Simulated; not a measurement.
# PtK2Cl6, r2SCAN +U: a self-consistent calculation at fixed positions

Program: an electronic-structure code (development build), plane waves with its own PAW datasets. The cell is a known structure type with other elements put in, at an estimated volume. It was generated, and needn't be a real material.

## Input

Lengths are in Å, energies in eV and positions fractional. Keys for the starting density, mixing and convergence are left out.

```yaml
crystal:
  lattice:
    - [0.0, 4.936222, 4.936222]
    - [4.936222, 0.0, 4.936222]
    - [4.936222, 4.936222, 0.0]
  atoms:
    - { symbol: Pt, position: [0.0, 0.0, 0.0] }
    - { symbol: K, position: [0.25, 0.25, 0.25] }
    - { symbol: K, position: [0.75, 0.75, 0.75] }
    - { symbol: Cl, position: [0.76, 0.24, 0.24] }
    - { symbol: Cl, position: [0.24, 0.76, 0.24] }
    - { symbol: Cl, position: [0.24, 0.76, 0.76] }
    - { symbol: Cl, position: [0.76, 0.24, 0.76] }
    - { symbol: Cl, position: [0.24, 0.24, 0.76] }
    - { symbol: Cl, position: [0.76, 0.76, 0.24] }
kpoints:
  mp_grid: { grid: [3, 3, 3], shift: [0.0, 0.0, 0.0] }
magnetization:
  spin_polarized: false
scf:
  occupations: { method: fermi_dirac }
  lower_state_search: "off"
hamiltonian:
  pseudopotentials: { kind: paw }
  xc: r2scan
  hubbard:
    projectors: all-electron-ortho-atomic
    sites: [{ species: Pt, l: d, u_eff: 6.04 }]
basis:
  ecutwfc: 500
```

## Result

- Free energy: -22132.9242 eV per cell, -2459.2138 eV per atom (its zero depends on the PAW datasets)
- Energy extrapolated to zero smearing: -22132.9242 eV per cell
- Valence electrons: 78
- k-points at the start of the run: 4
- Spin: not polarised

Electrons near each atom are the smooth valence density's integral over a sphere (radii in Å: Pt 1.40, K 1.40, Cl 1.28). The spheres may overlap, only waves up to 11 Å⁻¹ are summed, and the values aren't ionic charges.

| Atom | Electrons |
|---|---|
| Pt 1 | 17.05 |
| K 2 | 7.79 |
| K 3 | 7.79 |
| Cl 4 | 6.21 |
| Cl 5 | 6.21 |
| Cl 6 | 6.21 |
| Cl 7 | 6.21 |
| Cl 8 | 6.21 |
| Cl 9 | 6.21 |

Eigenvalues of the Hubbard occupation matrices (for one spin):

- Pt 1 5d: 0.61 0.61 0.99 0.99 0.99

Long-wave Fourier components of the smooth valence density, as its integral over the cell times exp(-iG·r), in electrons:

| h k l | d, Å | Re | Im |
|---|---|---|---|
| 0 0 1 | 5.700 | 17.5 | 0.00 |
| 0 1 0 | 5.700 | 17.5 | 0.00 |
| 1 0 0 | 5.700 | 17.5 | 0.00 |
| 1 1 1 | 5.700 | 17.5 | 0.00 |
| 0 1 1 | 4.936 | 11.7 | 0.00 |
| 1 0 1 | 4.936 | 11.7 | 0.00 |
| 1 1 0 | 4.936 | 11.7 | 0.00 |
| 0 1 -1 | 3.490 | 15.0 | 0.00 |
| 1 0 -1 | 3.490 | 15.0 | 0.00 |
| 1 1 2 | 3.490 | 15.0 | 0.00 |
| 1 2 1 | 3.490 | 15.0 | 0.00 |
| 1 -1 0 | 3.490 | 15.0 | 0.00 |
| 2 1 1 | 3.490 | 15.0 | 0.00 |
| 0 1 2 | 2.977 | 10.2 | 0.00 |

This state isn't known to be the ground state.
